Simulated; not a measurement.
# BO4GeLi, PBE: a self-consistent calculation at fixed positions

Program: an electronic-structure code (development build), plane waves with its own PAW datasets. The cell is strained, with displaced atoms. It was generated, and needn't be a real material.

## Input

Lengths are in Å, energies in eV and positions fractional. Keys for the starting density, mixing and convergence are left out.

```yaml
crystal:
  lattice:
    - [-0.021536, 4.575322, -0.011047]
    - [4.547031, -0.021536, -0.015617]
    - [2.274719, 2.285361, -3.48986]
  atoms:
    - { symbol: B, position: [0.732605, 0.251783, 0.518308] }
    - { symbol: O, position: [0.367537, 0.298991, 0.747176] }
    - { symbol: O, position: [0.712098, 0.197316, 0.205027] }
    - { symbol: O, position: [0.862385, 0.978824, 0.748022] }
    - { symbol: O, position: [0.021737, 0.593804, 0.31031] }
    - { symbol: Ge, position: [0.987079, 0.972956, 0.017277] }
    - { symbol: Li, position: [0.499018, 0.520275, 0.007169] }
kpoints:
  mp_grid: { grid: [5, 5, 5], shift: [0.5, 0.5, 0.5] }
magnetization:
  spin_polarized: false
scf:
  occupations: { method: fermi_dirac, width: 0.0503 }
  lower_state_search: "off"
hamiltonian:
  pseudopotentials: { kind: paw }
  xc: pbe
basis:
  ecutwfc: 420
```

## Result

- Free energy: -6928.2693 eV per cell, -989.7528 eV per atom (its zero depends on the PAW datasets)
- Energy extrapolated to zero smearing: -6928.2693 eV per cell
- Valence electrons: 44
- k-points at the start of the run: 63
- Spin: not polarised

Electrons near each atom are the smooth valence density's integral over a sphere (radii in Å: B 1.15, O 0.95, Ge 1.40, Li 1.40). The spheres may overlap, only waves up to 11 Å⁻¹ are summed, and the values aren't ionic charges.

| Atom | Electrons |
|---|---|
| B 1 | 3.84 |
| O 2 | 5.87 |
| O 3 | 5.77 |
| O 4 | 5.97 |
| O 5 | 5.89 |
| Ge 6 | 15.76 |
| Li 7 | 3.26 |

Long-wave Fourier components of the smooth valence density, as the integral over the cell of the density times exp(-iG·r), in electrons:

| h k l | d, Å | Re | Im |
|---|---|---|---|
| 1 0 1 | 3.830 | 10.3 | -3.66 |
| 0 1 1 | 3.817 | 12.8 | 5.98 |
| 1 0 0 | 3.813 | 12.0 | 6.71 |
| 0 1 0 | 3.793 | 9.26 | -5.65 |
| 0 0 1 | 3.476 | 10.2 | -0.49 |
| 1 -1 0 | 3.240 | 9.30 | -1.25 |
| 1 1 1 | 3.210 | 10.0 | 0.14 |
| 1 -1 -1 | 2.372 | 12.8 | -11.6 |
| 1 -1 1 | 2.369 | 8.44 | 12.2 |
| 1 1 2 | 2.368 | 9.38 | -13.7 |
| 1 1 0 | 2.349 | 10.7 | 12.8 |
| 2 0 1 | 2.288 | -1.44 | -0.85 |
| 0 2 1 | 2.273 | 0.58 | 3.83 |
| 1 0 2 | 2.072 | 6.24 | -0.28 |

This state isn't known to be the ground state.
